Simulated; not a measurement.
# RuMg2Br6, r2SCAN: a self-consistent calculation at fixed positions

Program: an electronic-structure code (development build), plane waves with its own PAW datasets. The cell is a known structure type with other elements put in, then strained and with its atoms displaced. It was generated, and needn't be a real material.

## Input

Lengths are in Å, energies in eV and positions fractional. Keys for the starting density, mixing and convergence are left out.

```yaml
crystal:
  lattice:
    - [0.023763, 4.480698, 4.615858]
    - [4.664049, -0.031648, 4.671269]
    - [4.657863, 4.529923, -0.025461]
  atoms:
    - { symbol: Ru, position: [0.001179, 0.006623, 0.992986] }
    - { symbol: Mg, position: [0.257952, 0.253108, 0.248807] }
    - { symbol: Mg, position: [0.684535, 0.763109, 0.763735] }
    - { symbol: Br, position: [0.7507, 0.254679, 0.26427] }
    - { symbol: Br, position: [0.252978, 0.726043, 0.260186] }
    - { symbol: Br, position: [0.259122, 0.733778, 0.759004] }
    - { symbol: Br, position: [0.719891, 0.264962, 0.767978] }
    - { symbol: Br, position: [0.254658, 0.251754, 0.762588] }
    - { symbol: Br, position: [0.764594, 0.735283, 0.259368] }
kpoints:
  mp_grid: { grid: [4, 4, 4], shift: [0.5, 0.5, 0.0] }
magnetization:
  spin_polarized: false
scf:
  occupations: { method: fermi_dirac }
  lower_state_search: "off"
hamiltonian:
  pseudopotentials: { kind: paw }
  xc: r2scan
basis:
  ecutwfc: 500
```

## Result

- Free energy: -26504.3488 eV per cell, -2944.9276 eV per atom (its zero depends on the PAW datasets)
- Energy extrapolated to zero smearing: -26504.3018 eV per cell
- Valence electrons: 78
- k-points at the start of the run: 32
- Spin: not polarised

Electrons near each atom are the smooth valence density's integral over a sphere (radii in Å: Ru 1.40, Mg 1.40, Br 1.40). The spheres may overlap, only waves up to 11 Å⁻¹ are summed, and the values aren't ionic charges.

| Atom | Electrons |
|---|---|
| Ru 1 | 15.81 |
| Mg 2 | 8.43 |
| Mg 3 | 8.47 |
| Br 4 | 6.25 |
| Br 5 | 6.30 |
| Br 6 | 6.30 |
| Br 7 | 6.36 |
| Br 8 | 6.32 |
| Br 9 | 6.28 |

Long-wave Fourier components of the smooth valence density, as its integral over the cell times exp(-iG·r), in electrons:

| h k l | d, Å | Re | Im |
|---|---|---|---|
| 0 1 0 | 5.356 | 11.4 | -0.66 |
| 0 0 1 | 5.347 | 14.5 | 0.51 |
| 1 1 1 | 5.307 | 15.6 | 0.24 |
| 1 0 0 | 5.271 | 8.54 | -0.89 |
| 1 1 0 | 4.656 | 6.74 | -1.37 |
| 0 1 1 | 4.649 | 6.36 | 1.01 |
| 1 0 1 | 4.521 | 6.40 | -4.03 |
| 1 2 1 | 3.300 | 17.8 | 0.96 |
| 1 0 -1 | 3.279 | 16.9 | 3.28 |
| 0 1 -1 | 3.272 | 18.0 | -1.97 |
| 1 1 2 | 3.247 | 17.9 | 1.56 |
| 1 -1 0 | 3.235 | 17.2 | 3.04 |
| 2 1 1 | 3.215 | 16.4 | 3.11 |
| 1 2 0 | 2.817 | 10.7 | -0.74 |

This state isn't known to be the ground state.
